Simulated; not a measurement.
# TbO2, PBE: a self-consistent calculation at fixed positions

Program: an electronic-structure code (development build), plane waves with its own PAW datasets. The cell is a known structure type with other elements put in, at an estimated volume. It was generated, and needn't be a real material.

## Input

Lengths are in Å, energies in eV and positions fractional. Keys for the starting density, mixing and convergence are left out.

```yaml
crystal:
  lattice:
    - [0.0, 2.61278847, 2.61278847]
    - [2.61278847, 0.0, 2.61278847]
    - [2.61278847, 2.61278847, 0.0]
  atoms:
    - { symbol: Tb, position: [0.0, 0.0, 0.0], spin: 7.0 }
    - { symbol: O, position: [0.25, 0.25, 0.25] }
    - { symbol: O, position: [0.75, 0.75, 0.75] }
kpoints:
  mp_grid: { grid: [6, 6, 6], shift: [0.0, 0.0, 0.0] }
magnetization:
  spin_polarized: true
scf:
  occupations: { method: gaussian, width: 0.0127 }
hamiltonian:
  pseudopotentials: { kind: paw }
  xc: pbe
basis:
  ecutwfc: 420
```

## Result

- Free energy: -11082.6906 eV per cell, -3694.2302 eV per atom (its zero depends on the PAW datasets)
- Energy extrapolated to zero smearing: -11082.6906 eV per cell
- Valence electrons: 31
- k-points at the start of the run: 16
- Spin: collinear
- Total spin moment of the cell: about 7.0 μB

Electrons near each atom are the smooth valence density's integral over a sphere (radii in Å: Tb 1.40, O 0.95). The spheres may overlap, only waves up to 11 Å⁻¹ are summed, and the values aren't ionic charges. The spin moments are the program's own, from other spheres that don't overlap.

| Atom | Electrons | Spin moment, μB |
|---|---|---|
| Tb 1 | 16.96 | 6.25 |
| O 2 | 5.72 | 0.32 |
| O 3 | 5.72 | 0.32 |

Long-wave Fourier components of the smooth valence density, as its integral over the cell times exp(-iG·r), in electrons:

| h k l | d, Å | Re | Im |
|---|---|---|---|
| 0 0 1 | 3.017 | 11.5 | 0.00 |
| 0 1 0 | 3.017 | 11.5 | 0.00 |
| 1 0 0 | 3.017 | 11.5 | 0.00 |
| 1 1 1 | 3.017 | 11.5 | 0.00 |
| 0 1 1 | 2.613 | 1.95 | 0.00 |
| 1 0 1 | 2.613 | 1.95 | 0.00 |
| 1 1 0 | 2.613 | 1.95 | 0.00 |
| 0 1 -1 | 1.847 | 12.1 | 0.00 |
| 1 0 -1 | 1.847 | 12.1 | 0.00 |
| 1 1 2 | 1.847 | 12.1 | 0.00 |
| 1 -1 0 | 1.847 | 12.1 | 0.00 |
| 1 2 1 | 1.847 | 12.1 | 0.00 |
| 2 1 1 | 1.847 | 12.1 | 0.00 |
| 0 1 2 | 1.576 | 5.00 | 0.00 |

This state isn't known to be the ground state. An open f shell has many self-consistent states, and a run often ends in a higher one.
